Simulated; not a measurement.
# CaHg, PBE: a self-consistent calculation at fixed positions

Program: an electronic-structure code (development build), plane waves with its own PAW datasets. The cell is a known structure type with other elements put in, at an estimated volume. It was generated, and needn't be a real material.

## Input

Lengths are in Å, energies in eV and positions fractional. Keys for the starting density, mixing and convergence are left out.

```yaml
crystal:
  lattice:
    - [3.828091, 0.0, 0.0]
    - [0.0, 3.828091, 0.0]
    - [0.0, 0.0, 3.828091]
  atoms:
    - { symbol: Ca, position: [0.5, 0.5, 0.5] }
    - { symbol: Hg, position: [0.0, 0.0, 0.0] }
kpoints:
  mp_grid: { grid: [5, 5, 5], shift: [0.5, 0.5, 0.5] }
magnetization:
  spin_polarized: false
scf:
  occupations: { method: fermi_dirac }
  lower_state_search: "off"
hamiltonian:
  pseudopotentials: { kind: paw }
  xc: pbe
basis:
  ecutwfc: 420
```

## Result

- Free energy: -15631.4136 eV per cell, -7815.7068 eV per atom (its zero depends on the PAW datasets)
- Energy extrapolated to zero smearing: -15631.3925 eV per cell
- Valence electrons: 30
- k-points at the start of the run: 10
- Spin: not polarised

Electrons near each atom are the smooth valence density's integral over a sphere (radii in Å: Ca 1.40, Hg 1.40). The spheres may overlap, only waves up to 11 Å⁻¹ are summed, and the values aren't ionic charges.

| Atom | Electrons |
|---|---|
| Ca 1 | 8.39 |
| Hg 2 | 18.59 |

Long-wave Fourier components of the smooth valence density, as its integral over the cell times exp(-iG·r), in electrons:

| h k l | d, Å | Re | Im |
|---|---|---|---|
| 0 0 1 | 3.828 | 8.18 | 0.00 |
| 0 1 0 | 3.828 | 8.18 | 0.00 |
| 1 0 0 | 3.828 | 8.18 | 0.00 |
| 0 1 1 | 2.707 | 16.4 | 0.00 |
| 0 1 -1 | 2.707 | 16.4 | 0.00 |
| 1 0 1 | 2.707 | 16.4 | 0.00 |
| 1 0 -1 | 2.707 | 16.4 | 0.00 |
| 1 1 0 | 2.707 | 16.4 | 0.00 |
| 1 -1 0 | 2.707 | 16.4 | 0.00 |
| 1 1 1 | 2.210 | 4.76 | 0.00 |
| 1 1 -1 | 2.210 | 4.76 | 0.00 |
| 1 -1 1 | 2.210 | 4.76 | 0.00 |
| 1 -1 -1 | 2.210 | 4.76 | 0.00 |
| 0 0 2 | 1.914 | 10.6 | 0.00 |

This state isn't known to be the ground state.
